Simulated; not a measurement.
# Se4In2Tl2, PBE: a self-consistent calculation at fixed positions

Program: an electronic-structure code (development build), plane waves with its own PAW datasets. The cell is disordered. It was generated, and needn't be a real material.

## Input

Lengths are in Å, energies in eV and positions fractional. Keys for the starting density, mixing and convergence are left out.

```yaml
crystal:
  lattice:
    - [4.995733, 0.929861, 1.515873]
    - [0.911292, 6.260759, 0.558944]
    - [-1.128958, 0.9492, 6.95034]
  atoms:
    - { symbol: Se, position: [0.464907, 0.634509, 0.947704] }
    - { symbol: Se, position: [0.964526, 0.719002, 0.785499] }
    - { symbol: Se, position: [0.024389, 0.930656, 0.162975] }
    - { symbol: Se, position: [0.444291, 0.434699, 0.594775] }
    - { symbol: In, position: [0.011651, 0.194544, 0.712986] }
    - { symbol: In, position: [0.124577, 0.423101, 0.277057] }
    - { symbol: Tl, position: [0.481789, 0.908832, 0.431474] }
    - { symbol: Tl, position: [0.494707, 0.102416, 0.974087] }
kpoints:
  mp_grid: { grid: [4, 3, 3], shift: [0.0, 0.0, 0.5] }
magnetization:
  spin_polarized: false
scf:
  occupations: { method: fermi_dirac }
  lower_state_search: "off"
hamiltonian:
  pseudopotentials: { kind: paw }
  xc: pbe
basis:
  ecutwfc: 420
```

## Result

- Free energy: -55959.9291 eV per cell, -6994.9911 eV per atom (its zero depends on the PAW datasets)
- Energy extrapolated to zero smearing: -55959.8578 eV per cell
- Valence electrons: 116
- k-points at the start of the run: 19
- Spin: not polarised

Electrons near each atom are the smooth valence density's integral over a sphere (radii in Å: Se 1.40, In 1.40, Tl 1.40). The spheres may overlap, only waves up to 11 Å⁻¹ are summed, and the values aren't ionic charges.

| Atom | Electrons |
|---|---|
| Se 1 | 14.73 |
| Se 2 | 14.74 |
| Se 3 | 14.83 |
| Se 4 | 14.84 |
| In 5 | 11.32 |
| In 6 | 11.31 |
| Tl 7 | 11.20 |
| Tl 8 | 11.29 |

Long-wave Fourier components of the smooth valence density, as the integral over the cell of the density times exp(-iG·r), in electrons:

| h k l | d, Å | Re | Im |
|---|---|---|---|
| 0 0 1 | 6.937 | 8.94 | 11.7 |
| 0 1 0 | 5.917 | -0.67 | 8.99 |
| 1 0 0 | 4.977 | -1.69 | -16.2 |
| 0 1 1 | 4.890 | 8.17 | -0.62 |
| 1 1 0 | 4.579 | 5.83 | 10.1 |
| 1 1 1 | 4.248 | 4.81 | 8.17 |
| 1 0 1 | 4.240 | -3.93 | -2.09 |
| 0 1 -1 | 4.193 | 8.81 | 24.4 |
| 1 0 -1 | 3.872 | 10.5 | 7.02 |
| 1 1 -1 | 3.502 | 9.38 | -3.81 |
| 0 0 2 | 3.468 | -5.11 | -1.65 |
| 1 -1 0 | 3.330 | 15.3 | 5.19 |
| 0 1 2 | 3.217 | -12.3 | -0.55 |
| 1 1 2 | 3.091 | 12.6 | -30.1 |

This state isn't known to be the ground state.
